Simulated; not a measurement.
# Ge2Ag2Sn2, PBE: a self-consistent calculation at fixed positions

Program: an electronic-structure code (development build), plane waves with its own PAW datasets. The cell is a known structure type with other elements put in, then strained and with its atoms displaced. It was generated, and needn't be a real material.

## Input

Lengths are in Å, energies in eV and positions fractional. Keys for the starting density, mixing and convergence are left out.

```yaml
crystal:
  lattice:
    - [2.300344, 3.804293, 0.003123]
    - [-2.168657, 3.728263, -0.079857]
    - [0.143744, -0.076744, 7.632261]
  atoms:
    - { symbol: Ge, position: [0.283831, 0.339058, 0.494233] }
    - { symbol: Ge, position: [0.709573, 0.675806, 0.932595] }
    - { symbol: Ag, position: [0.331855, 0.34144, 0.041324] }
    - { symbol: Ag, position: [0.568431, 0.731039, 0.482059] }
    - { symbol: Sn, position: [0.001066, 0.956253, 0.17873] }
    - { symbol: Sn, position: [0.015648, 0.986756, 0.758168] }
kpoints:
  mp_grid: { grid: [5, 5, 3], shift: [0.0, 0.0, 0.5] }
magnetization:
  spin_polarized: false
scf:
  occupations: { method: fermi_dirac }
  lower_state_search: "off"
hamiltonian:
  pseudopotentials: { kind: paw }
  xc: pbe
basis:
  ecutwfc: 420
```

## Result

- Free energy: -35817.1459 eV per cell, -5969.5243 eV per atom (its zero depends on the PAW datasets)
- Energy extrapolated to zero smearing: -35817.1040 eV per cell
- Valence electrons: 94
- k-points at the start of the run: 38
- Spin: not polarised

Electrons near each atom are the smooth valence density's integral over a sphere (radii in Å: Ge 1.40, Ag 1.40, Sn 1.40). The spheres may overlap, only waves up to 11 Å⁻¹ are summed, and the values aren't ionic charges.

| Atom | Electrons |
|---|---|
| Ge 1 | 12.92 |
| Ge 2 | 12.99 |
| Ag 3 | 18.30 |
| Ag 4 | 18.20 |
| Sn 5 | 12.24 |
| Sn 6 | 12.20 |

Long-wave Fourier components of the smooth valence density, as its integral over the cell times exp(-iG·r), in electrons:

| h k l | d, Å | Re | Im |
|---|---|---|---|
| 0 0 1 | 7.627 | 4.47 | -0.44 |
| 1 0 0 | 3.901 | -6.08 | -7.79 |
| 0 0 2 | 3.813 | 29.1 | -1.61 |
| 0 1 0 | 3.782 | -1.35 | 6.16 |
| 1 1 0 | 3.764 | -8.14 | 1.84 |
| 1 0 1 | 3.504 | 4.04 | 4.93 |
| 0 1 -1 | 3.448 | 3.95 | -8.01 |
| 1 0 -1 | 3.442 | 16.2 | -1.07 |
| 1 1 -1 | 3.404 | -4.46 | 12.0 |
| 1 1 1 | 3.347 | 9.43 | 12.5 |
| 0 1 1 | 3.332 | -4.25 | -4.80 |
| 1 0 2 | 2.757 | -43.3 | -12.9 |
| 0 1 -2 | 2.745 | -14.8 | 4.05 |
| 1 1 -2 | 2.708 | -44.0 | 7.92 |

This state isn't known to be the ground state.
